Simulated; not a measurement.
# Pb2Bi2Cl2O4, r2SCAN with spin-orbit coupling: a self-consistent calculation at fixed positions

Program: an electronic-structure code (development build), plane waves with its own PAW datasets. The cell is strained, with displaced atoms. It was generated, and needn't be a real material.

## Input

Lengths are in Å, energies in eV and positions fractional. Keys for the starting density, mixing and convergence are left out.

```yaml
crystal:
  lattice:
    - [-5.718309, 0.000769, 0.000994]
    - [0.000762, -5.658966, -0.001829]
    - [2.858057, 0.001653, 6.310316]
  atoms:
    - { symbol: Pb, position: [0.370205, 0.754734, 0.753647] }
    - { symbol: Pb, position: [0.617138, 0.261914, 0.22329] }
    - { symbol: Bi, position: [0.070538, 0.753038, 0.17059] }
    - { symbol: Bi, position: [0.910518, 0.243995, 0.816054] }
    - { symbol: Cl, position: [0.733378, 0.751465, 0.506281] }
    - { symbol: Cl, position: [0.244802, 0.252838, 0.506005] }
    - { symbol: O, position: [0.75883, 0.995181, 0.009524] }
    - { symbol: O, position: [0.235472, 0.490639, 0.999989] }
    - { symbol: O, position: [0.242318, 0.999206, 0.99103] }
    - { symbol: O, position: [0.75274, 0.505635, 0.995247] }
kpoints:
  mp_grid: { grid: [4, 3, 3], shift: [0.0, 0.0, 0.5] }
magnetization:
  noncollinear: true
  spin_orbit: true
scf:
  occupations: { method: fermi_dirac, width: 0.0642 }
hamiltonian:
  pseudopotentials: { kind: paw_fr }
  xc: r2scan
basis:
  ecutwfc: 500
```

## Result

- Free energy: -52972.3156 eV per cell, -5297.2316 eV per atom (its zero depends on the PAW datasets)
- Energy extrapolated to zero smearing: -52972.3156 eV per cell
- Valence electrons: 96
- k-points at the start of the run: 19
- Spin: spinor wavefunctions, with every site's spin moment under 0.01 μB

Electrons near each atom are the smooth valence density's integral over a sphere (radii in Å: Pb 1.40, Bi 1.40, Cl 1.28, O 0.95). The spheres may overlap, only waves up to 11 Å⁻¹ are summed, and the values aren't ionic charges.

| Atom | Electrons |
|---|---|
| Pb 1 | 11.77 |
| Pb 2 | 11.80 |
| Bi 3 | 12.72 |
| Bi 4 | 12.65 |
| Cl 5 | 6.19 |
| Cl 6 | 6.19 |
| O 7 | 5.64 |
| O 8 | 5.61 |
| O 9 | 5.61 |
| O 10 | 5.63 |

Long-wave Fourier components of the smooth valence density, as its integral over the cell times exp(-iG·r), in electrons:

| h k l | d, Å | Re | Im |
|---|---|---|---|
| 0 0 1 | 6.311 | 23.8 | 1.22 |
| 0 1 0 | 5.659 | 0.12 | 0.10 |
| 1 0 0 | 5.209 | 5.44 | 0.56 |
| 1 0 -1 | 5.208 | 3.41 | 0.91 |
| 0 1 -1 | 4.215 | 0.99 | -1.55 |
| 0 1 1 | 4.212 | -0.66 | 0.45 |
| 1 -1 0 | 3.834 | -11.5 | -0.84 |
| 1 1 -1 | 3.832 | -14.3 | 1.51 |
| 1 -1 -1 | 3.832 | 14.3 | -0.81 |
| 1 1 0 | 3.832 | 13.1 | -0.03 |
| 1 0 1 | 3.389 | 11.3 | 1.09 |
| 1 0 -2 | 3.388 | 6.56 | -0.97 |
| 0 0 2 | 3.155 | 0.79 | -3.39 |
| 1 -1 1 | 2.909 | -31.9 | -3.51 |

This state isn't known to be the ground state.
